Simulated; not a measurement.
# CsI, r2SCAN: a self-consistent calculation at fixed positions

Program: an electronic-structure code (development build), plane waves with its own PAW datasets. The cell is a known structure type with other elements put in, at an estimated volume. It was generated, and needn't be a real material.

## Input

Lengths are in Å, energies in eV and positions fractional. Keys for the starting density, mixing and convergence are left out.

```yaml
crystal:
  lattice:
    - [0.0, 3.623741, 3.623741]
    - [3.623741, 0.0, 3.623741]
    - [3.623741, 3.623741, 0.0]
  atoms:
    - { symbol: Cs, position: [0.0, 0.0, 0.0] }
    - { symbol: I, position: [0.5, 0.5, 0.5] }
kpoints:
  mp_grid: { grid: [4, 4, 4], shift: [0.0, 0.0, 0.0] }
magnetization:
  spin_polarized: false
scf:
  occupations: { method: fermi_dirac, width: 0.0401 }
  lower_state_search: "off"
hamiltonian:
  pseudopotentials: { kind: paw }
  xc: r2scan
basis:
  ecutwfc: 500
```

## Result

- Free energy: -13217.2901 eV per cell, -6608.6451 eV per atom (its zero depends on the PAW datasets)
- Energy extrapolated to zero smearing: -13217.2901 eV per cell
- Valence electrons: 26
- k-points at the start of the run: 8
- Spin: not polarised

Electrons near each atom are the smooth valence density's integral over a sphere (radii in Å: Cs 1.40, I 1.40). The spheres may overlap, only waves up to 11 Å⁻¹ are summed, and the values aren't ionic charges.

| Atom | Electrons |
|---|---|
| Cs 1 | 6.72 |
| I 2 | 15.19 |

Long-wave Fourier components of the smooth valence density, as its integral over the cell times exp(-iG·r), in electrons:

| h k l | d, Å | Re | Im |
|---|---|---|---|
| 0 0 1 | 4.184 | -7.93 | 0.00 |
| 0 1 0 | 4.184 | -7.93 | 0.00 |
| 1 0 0 | 4.184 | -7.93 | 0.00 |
| 1 1 1 | 4.184 | -7.93 | 0.00 |
| 0 1 1 | 3.624 | 15.9 | 0.00 |
| 1 0 1 | 3.624 | 15.9 | 0.00 |
| 1 1 0 | 3.624 | 15.9 | 0.00 |
| 0 1 -1 | 2.562 | 10.7 | 0.00 |
| 1 0 -1 | 2.562 | 10.7 | 0.00 |
| 1 1 2 | 2.562 | 10.7 | 0.00 |
| 1 2 1 | 2.562 | 10.7 | 0.00 |
| 1 -1 0 | 2.562 | 10.7 | 0.00 |
| 2 1 1 | 2.562 | 10.7 | 0.00 |
| 0 1 2 | 2.185 | -6.11 | 0.00 |

This state isn't known to be the ground state.
